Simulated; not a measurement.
# Rh3NiLu4Pb2, r2SCAN: a self-consistent calculation at fixed positions

Program: an electronic-structure code (development build), plane waves with its own PAW datasets. The cell is a crystal's, with a point defect. It was generated, and needn't be a real material.

## Input

Lengths are in Å, energies in eV and positions fractional. Keys for the starting density, mixing and convergence are left out.

```yaml
crystal:
  lattice:
    - [7.612906, 0.003482, -0.007732]
    - [0.003482, 7.595931, -0.051716]
    - [-0.003578, -0.023931, 3.582464]
  atoms:
    - { symbol: Rh, position: [0.355933, 0.868638, 0.976321] }
    - { symbol: Ni, position: [0.133136, 0.379056, 0.967399] }
    - { symbol: Rh, position: [0.635425, 0.124674, 0.964912] }
    - { symbol: Rh, position: [0.869097, 0.634862, 0.000701] }
    - { symbol: Lu, position: [0.167505, 0.672766, 0.483873] }
    - { symbol: Lu, position: [0.343278, 0.155405, 0.499038] }
    - { symbol: Lu, position: [0.830299, 0.325326, 0.527009] }
    - { symbol: Lu, position: [0.660614, 0.837555, 0.515495] }
    - { symbol: Pb, position: [0.9878, 0.991078, 0.987854] }
    - { symbol: Pb, position: [0.520826, 0.507536, 0.955576] }
kpoints:
  mp_grid: { grid: [3, 3, 5], shift: [0.5, 0.5, 0.0] }
magnetization:
  spin_polarized: false
scf:
  occupations: { method: fermi_dirac }
  lower_state_search: "off"
hamiltonian:
  pseudopotentials: { kind: paw }
  xc: r2scan
basis:
  ecutwfc: 500
```

## Result

- Free energy: -107913.9908 eV per cell, -10791.3991 eV per atom (its zero depends on the PAW datasets)
- Energy extrapolated to zero smearing: -107913.8835 eV per cell
- Valence electrons: 197
- k-points at the start of the run: 23
- Spin: not polarised

Electrons near each atom are the smooth valence density's integral over a sphere (radii in Å: Rh 1.40, Ni 1.38, Lu 1.40, Pb 1.40). The spheres may overlap, only waves up to 11 Å⁻¹ are summed, and the values aren't ionic charges.

| Atom | Electrons |
|---|---|
| Rh 1 | 16.44 |
| Ni 2 | 17.50 |
| Rh 3 | 16.47 |
| Rh 4 | 16.36 |
| Lu 5 | 22.94 |
| Lu 6 | 22.90 |
| Lu 7 | 22.93 |
| Lu 8 | 22.99 |
| Pb 9 | 12.18 |
| Pb 10 | 12.15 |

Long-wave Fourier components of the smooth valence density, as its integral over the cell times exp(-iG·r), in electrons:

| h k l | d, Å | Re | Im |
|---|---|---|---|
| 1 0 0 | 7.613 | -0.31 | 1.34 |
| 0 1 0 | 7.595 | 2.70 | 2.19 |
| 1 1 0 | 5.379 | -25.3 | 1.15 |
| 1 -1 0 | 5.375 | -30.6 | 0.27 |
| 2 0 0 | 3.806 | -25.1 | -3.44 |
| 0 2 0 | 3.798 | -21.6 | 1.58 |
| 0 0 1 | 3.582 | -6.58 | 13.7 |
| 2 1 0 | 3.404 | 20.0 | 6.41 |
| 2 -1 0 | 3.402 | -21.0 | 6.87 |
| 1 2 0 | 3.400 | -18.7 | 3.42 |
| 1 -2 0 | 3.397 | 14.6 | -5.15 |
| 0 1 -1 | 3.257 | -9.90 | 0.30 |
| 1 0 -1 | 3.244 | 9.61 | 1.81 |
| 1 0 1 | 3.239 | 0.58 | -3.67 |

This state isn't known to be the ground state.
